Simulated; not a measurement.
# Pr2O4, PBE +U: a self-consistent calculation at fixed positions

Program: an electronic-structure code (development build), plane waves with its own PAW datasets. The cell is a known structure type with other elements put in, at an estimated volume. It was generated, and needn't be a real material.

## Input

Lengths are in Å, energies in eV and positions fractional. Keys for the starting density, mixing and convergence are left out.

```yaml
crystal:
  lattice:
    - [2.68617758, 2.68617758, 0.0]
    - [-2.68617758, 2.68617758, 0.0]
    - [0.0, 0.0, 5.37235516]
  atoms:
    - { symbol: Pr, position: [0.0, 0.0, 0.0], spin: 1.0 }
    - { symbol: Pr, position: [0.5, 0.5, 0.5], spin: 1.0 }
    - { symbol: O, position: [0.5, 0.0, 0.25] }
    - { symbol: O, position: [0.0, 0.5, 0.75] }
    - { symbol: O, position: [0.5, 0.0, 0.75] }
    - { symbol: O, position: [0.0, 0.5, 0.25] }
kpoints:
  mp_grid: { grid: [5, 5, 4], shift: [0.0, 0.0, 0.0] }
magnetization:
  spin_polarized: true
scf:
  occupations: { method: fermi_dirac, width: 0.0118 }
hamiltonian:
  pseudopotentials: { kind: paw }
  xc: pbe
  hubbard:
    projectors: all-electron-ortho-atomic
    sites: [{ species: Pr, l: f, u_eff: 6.94 }]
basis:
  ecutwfc: 420
```

## Result

- Free energy: -16142.6605 eV per cell, -2690.4434 eV per atom (its zero depends on the PAW datasets)
- Energy extrapolated to zero smearing: -16142.6605 eV per cell
- Valence electrons: 50
- k-points at the start of the run: 51 (the crystal's symmetry wasn't imposed)
- Spin: collinear
- Total spin moment of the cell: about 2.0 μB

Electrons near each atom are the smooth valence density's integral over a sphere (radii in Å: Pr 1.40, O 0.95). The spheres may overlap, only waves up to 11 Å⁻¹ are summed, and the values aren't ionic charges. The spin moments are the program's own, from other spheres that don't overlap.

| Atom | Electrons | Spin moment, μB |
|---|---|---|
| Pr 1 | 10.45 | 1.11 |
| Pr 2 | 10.45 | 1.11 |
| O 3 | 5.73 | -0.08 |
| O 4 | 5.73 | -0.08 |
| O 5 | 5.73 | -0.08 |
| O 6 | 5.73 | -0.08 |

Long-wave Fourier components of the smooth valence density, as its integral over the cell times exp(-iG·r), in electrons:

| h k l | d, Å | Re | Im |
|---|---|---|---|
| 0 1 1 | 3.102 | 11.5 | 0.00 |
| 0 1 -1 | 3.102 | 11.5 | 0.00 |
| 1 0 1 | 3.102 | 11.5 | 0.00 |
| 1 0 -1 | 3.102 | 11.5 | 0.00 |
| 0 0 2 | 2.686 | -7.74 | 0.00 |
| 1 1 0 | 2.686 | -7.75 | 0.00 |
| 1 -1 0 | 2.686 | -7.74 | 0.00 |
| 0 2 0 | 1.899 | 15.0 | 0.00 |
| 1 1 2 | 1.899 | 15.0 | 0.00 |
| 1 1 -2 | 1.899 | 15.0 | 0.00 |
| 1 -1 2 | 1.899 | 15.0 | 0.00 |
| 1 -1 -2 | 1.899 | 15.0 | 0.00 |
| 2 0 0 | 1.899 | 15.0 | 0.00 |
| 0 2 1 | 1.791 | 0.03 | 0.00 |

This state isn't known to be the ground state. An open f shell has many self-consistent states, and a run often ends in a higher one.
